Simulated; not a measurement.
# La2Mo2Ge6, a composed functional: a self-consistent calculation at fixed positions

Program: an electronic-structure code (development build), plane waves with its own PAW datasets. The cell is a known structure type with other elements put in, at an estimated volume. It was generated, and needn't be a real material.

## Input

Lengths are in Å, energies in eV and positions fractional. Keys for the starting density, mixing and convergence are left out.

```yaml
crystal:
  lattice:
    - [3.118978, 5.402224, 0.0]
    - [-3.118978, 5.402224, 0.0]
    - [0.0, 0.0, 5.800924]
  atoms:
    - { symbol: La, position: [0.3333, 0.3334, 0.75] }
    - { symbol: La, position: [0.6666, 0.6667, 0.25] }
    - { symbol: Mo, position: [0.0, 0.0, 0.0] }
    - { symbol: Mo, position: [0.0, 0.0, 0.5] }
    - { symbol: Ge, position: [0.19335, 0.19335, 0.25] }
    - { symbol: Ge, position: [0.80665, 0.3867, 0.75] }
    - { symbol: Ge, position: [0.6133, 0.19335, 0.25] }
    - { symbol: Ge, position: [0.80665, 0.80665, 0.75] }
    - { symbol: Ge, position: [0.19335, 0.6133, 0.25] }
    - { symbol: Ge, position: [0.3867, 0.80665, 0.75] }
kpoints:
  mp_grid: { grid: [4, 4, 3], shift: [0.0, 0.0, 0.0] }
magnetization:
  spin_polarized: false
scf:
  occupations: { method: fermi_dirac }
  lower_state_search: "off"
hamiltonian:
  pseudopotentials: { kind: paw }
  xc: { exchange: slater, correlation: vwn5 }
basis:
  ecutwfc: 420
```

## Result

- Free energy: -47142.1327 eV per cell, -4714.2133 eV per atom (its zero depends on the PAW datasets)
- Energy extrapolated to zero smearing: -47142.0564 eV per cell
- Valence electrons: 134
- k-points at the start of the run: 14
- Spin: not polarised

Electrons near each atom are the smooth valence density's integral over a sphere (radii in Å: La 1.40, Mo 1.40, Ge 1.40). The spheres may overlap, only waves up to 11 Å⁻¹ are summed, and the values aren't ionic charges.

| Atom | Electrons |
|---|---|
| La 1 | 8.30 |
| La 2 | 8.30 |
| Mo 3 | 12.93 |
| Mo 4 | 12.93 |
| Ge 5 | 13.22 |
| Ge 6 | 13.22 |
| Ge 7 | 13.22 |
| Ge 8 | 13.22 |
| Ge 9 | 13.22 |
| Ge 10 | 13.22 |

Long-wave Fourier components of the smooth valence density, as its integral over the cell times exp(-iG·r), in electrons:

| h k l | d, Å | Re | Im |
|---|---|---|---|
| 0 1 0 | 5.402 | 13.8 | 0.00 |
| 1 0 0 | 5.402 | 13.8 | 0.00 |
| 1 1 0 | 5.402 | 13.8 | 0.00 |
| 0 1 1 | 3.953 | -16.9 | 0.00 |
| 0 1 -1 | 3.953 | 16.9 | 0.00 |
| 1 0 1 | 3.953 | -16.9 | 0.00 |
| 1 0 -1 | 3.953 | 16.9 | 0.00 |
| 1 1 1 | 3.953 | 16.9 | 0.00 |
| 1 1 -1 | 3.953 | -16.9 | 0.00 |
| 1 -1 0 | 3.119 | 9.58 | 0.01 |
| 1 2 0 | 3.119 | 9.58 | 0.00 |
| 2 1 0 | 3.119 | 9.58 | 0.00 |
| 0 0 2 | 2.901 | -49.4 | 0.00 |
| 0 2 0 | 2.701 | -14.4 | 0.00 |

This state isn't known to be the ground state.
